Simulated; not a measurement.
# SmCl2, LDA +U: a self-consistent calculation at fixed positions

Program: an electronic-structure code (development build), plane waves with its own PAW datasets. The cell is a known structure type with other elements put in, at an estimated volume. It was generated, and needn't be a real material.

## Input

Lengths are in Å, energies in eV and positions fractional. Keys for the starting density, mixing and convergence are left out.

```yaml
crystal:
  lattice:
    - [0.0, 3.43409405, 3.43409405]
    - [3.43409405, 0.0, 3.43409405]
    - [3.43409405, 3.43409405, 0.0]
  atoms:
    - { symbol: Sm, position: [0.0, 0.0, 0.0], spin: 6.0 }
    - { symbol: Cl, position: [0.25, 0.25, 0.25] }
    - { symbol: Cl, position: [0.75, 0.75, 0.75] }
kpoints:
  mp_grid: { grid: [5, 5, 5], shift: [0.0, 0.0, 0.0] }
magnetization:
  spin_polarized: true
scf:
  occupations: { method: fermi_dirac, width: 0.0215 }
hamiltonian:
  pseudopotentials: { kind: paw }
  xc: lda
  hubbard:
    projectors: all-electron-ortho-atomic
    sites: [{ species: Sm, l: f, u_eff: 3.63 }]
basis:
  ecutwfc: 420
```

## Result

- Free energy: -10143.2673 eV per cell, -3381.0891 eV per atom (its zero depends on the PAW datasets)
- Energy extrapolated to zero smearing: -10143.2673 eV per cell
- Valence electrons: 30
- k-points at the start of the run: 10
- Spin: collinear
- Total spin moment of the cell: about 6.0 μB

Electrons near each atom are the smooth valence density's integral over a sphere (radii in Å: Sm 1.40, Cl 1.28). The spheres may overlap, only waves up to 11 Å⁻¹ are summed, and the values aren't ionic charges. The spin moments are the program's own, from other spheres that don't overlap.

| Atom | Electrons | Spin moment, μB |
|---|---|---|
| Sm 1 | 13.77 | 5.86 |
| Cl 2 | 6.23 | -0.01 |
| Cl 3 | 6.23 | -0.01 |

Eigenvalues of the Hubbard occupation matrices (spin up; spin down):

- Sm 1 4f: 0.01 0.99 0.99 0.99 0.99 0.99 0.99; 0.00 0.00 0.00 0.00 0.00 0.00 0.01

Long-wave Fourier components of the smooth valence density, as the integral over the cell of the density times exp(-iG·r), in electrons:

| h k l | d, Å | Re | Im |
|---|---|---|---|
| 0 0 1 | 3.965 | 11.0 | 0.00 |
| 0 1 0 | 3.965 | 11.0 | 0.00 |
| 1 0 0 | 3.965 | 11.0 | 0.00 |
| 1 1 1 | 3.965 | 11.0 | 0.00 |
| 0 1 1 | 3.434 | 1.56 | 0.00 |
| 1 0 1 | 3.434 | 1.56 | 0.00 |
| 1 1 0 | 3.434 | 1.56 | 0.00 |
| 0 1 -1 | 2.428 | 11.9 | 0.00 |
| 1 0 -1 | 2.428 | 11.9 | 0.00 |
| 1 1 2 | 2.428 | 11.9 | 0.00 |
| 1 2 1 | 2.428 | 11.9 | 0.00 |
| 1 -1 0 | 2.428 | 11.9 | 0.00 |
| 2 1 1 | 2.428 | 11.9 | 0.00 |
| 0 1 2 | 2.071 | 5.62 | 0.00 |

This state isn't known to be the ground state. An open f shell has many self-consistent states, and a run often ends in a higher one.
